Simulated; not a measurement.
# Sr7Se7, a composed functional: a self-consistent calculation at fixed positions

Program: an electronic-structure code (development build), plane waves with its own PAW datasets. The cell is a slab in vacuum. It was generated, and needn't be a real material.

## Input

Lengths are in Å, energies in eV and positions fractional. Keys for the starting density, mixing and convergence are left out.

```yaml
crystal:
  lattice:
    - [4.404775, 0.0, 0.0]
    - [2.165299, 3.934842, 0.0]
    - [0.0, 0.0, 34.763985]
  atoms:
    - { symbol: Sr, position: [0.211972, 0.27956, 0.076174] }
    - { symbol: Sr, position: [0.458243, 0.73705, 0.185229] }
    - { symbol: Sr, position: [0.830887, 0.04123, 0.28944] }
    - { symbol: Sr, position: [0.225638, 0.332492, 0.39695] }
    - { symbol: Sr, position: [0.563191, 0.788779, 0.512895] }
    - { symbol: Sr, position: [0.810099, 0.097158, 0.623939] }
    - { symbol: Sr, position: [0.143682, 0.592148, 0.744833] }
    - { symbol: Se, position: [0.508809, 0.618668, 0.032913] }
    - { symbol: Se, position: [0.8029, 0.022018, 0.139524] }
    - { symbol: Se, position: [0.15146, 0.428254, 0.246573] }
    - { symbol: Se, position: [0.430887, 0.747946, 0.346333] }
    - { symbol: Se, position: [0.917094, 0.028438, 0.466046] }
    - { symbol: Se, position: [0.125242, 0.451128, 0.567099] }
    - { symbol: Se, position: [0.494323, 0.829412, 0.683191] }
kpoints:
  mp_grid: { grid: [5, 5, 1], shift: [0.5, 0.0, 0.0] }
magnetization:
  spin_polarized: false
scf:
  occupations: { method: fermi_dirac, width: 0.1343 }
  lower_state_search: "off"
hamiltonian:
  pseudopotentials: { kind: paw }
  xc: { exchange: rpbe, correlation: pbe }
basis:
  ecutwfc: 420
```

## Result

- Free energy: -63206.4645 eV per cell, -4514.7475 eV per atom (its zero depends on the PAW datasets)
- Energy extrapolated to zero smearing: -63206.2809 eV per cell
- Valence electrons: 182
- k-points at the start of the run: 13
- Spin: not polarised

Electrons near each atom are the smooth valence density's integral over a sphere (radii in Å: Sr 1.40, Se 1.40). The spheres may overlap, only waves up to 11 Å⁻¹ are summed, and the values aren't ionic charges.

| Atom | Electrons |
|---|---|
| Sr 1 | 8.04 |
| Sr 2 | 8.02 |
| Sr 3 | 8.05 |
| Sr 4 | 7.98 |
| Sr 5 | 8.05 |
| Sr 6 | 7.98 |
| Sr 7 | 7.93 |
| Se 8 | 14.91 |
| Se 9 | 15.08 |
| Se 10 | 15.13 |
| Se 11 | 15.10 |
| Se 12 | 15.07 |
| Se 13 | 15.06 |
| Se 14 | 15.01 |

Long-wave Fourier components of the smooth valence density, as its integral over the cell times exp(-iG·r), in electrons:

| h k l | d, Å | Re | Im |
|---|---|---|---|
| 0 0 1 | 34.764 | -34.4 | -38.5 |
| 0 0 2 | 17.382 | -2.18 | -37.7 |
| 0 0 3 | 11.588 | 11.4 | -12.1 |
| 0 0 4 | 8.691 | 8.63 | -7.06 |
| 0 0 5 | 6.953 | -11.1 | -4.50 |
| 0 0 6 | 5.794 | 5.91 | -14.8 |
| 0 0 7 | 4.966 | 6.68 | -9.70 |
| 0 0 8 | 4.346 | 2.50 | -3.22 |
| 0 1 0 | 3.935 | 0.89 | 18.1 |
| 0 1 1 | 3.910 | -16.7 | -3.25 |
| 0 1 -1 | 3.910 | -2.96 | 1.70 |
| 0 0 9 | 3.863 | 3.60 | -45.1 |
| 1 0 0 | 3.859 | -5.50 | -10.9 |
| 0 1 2 | 3.838 | -0.86 | -9.94 |

This state isn't known to be the ground state.
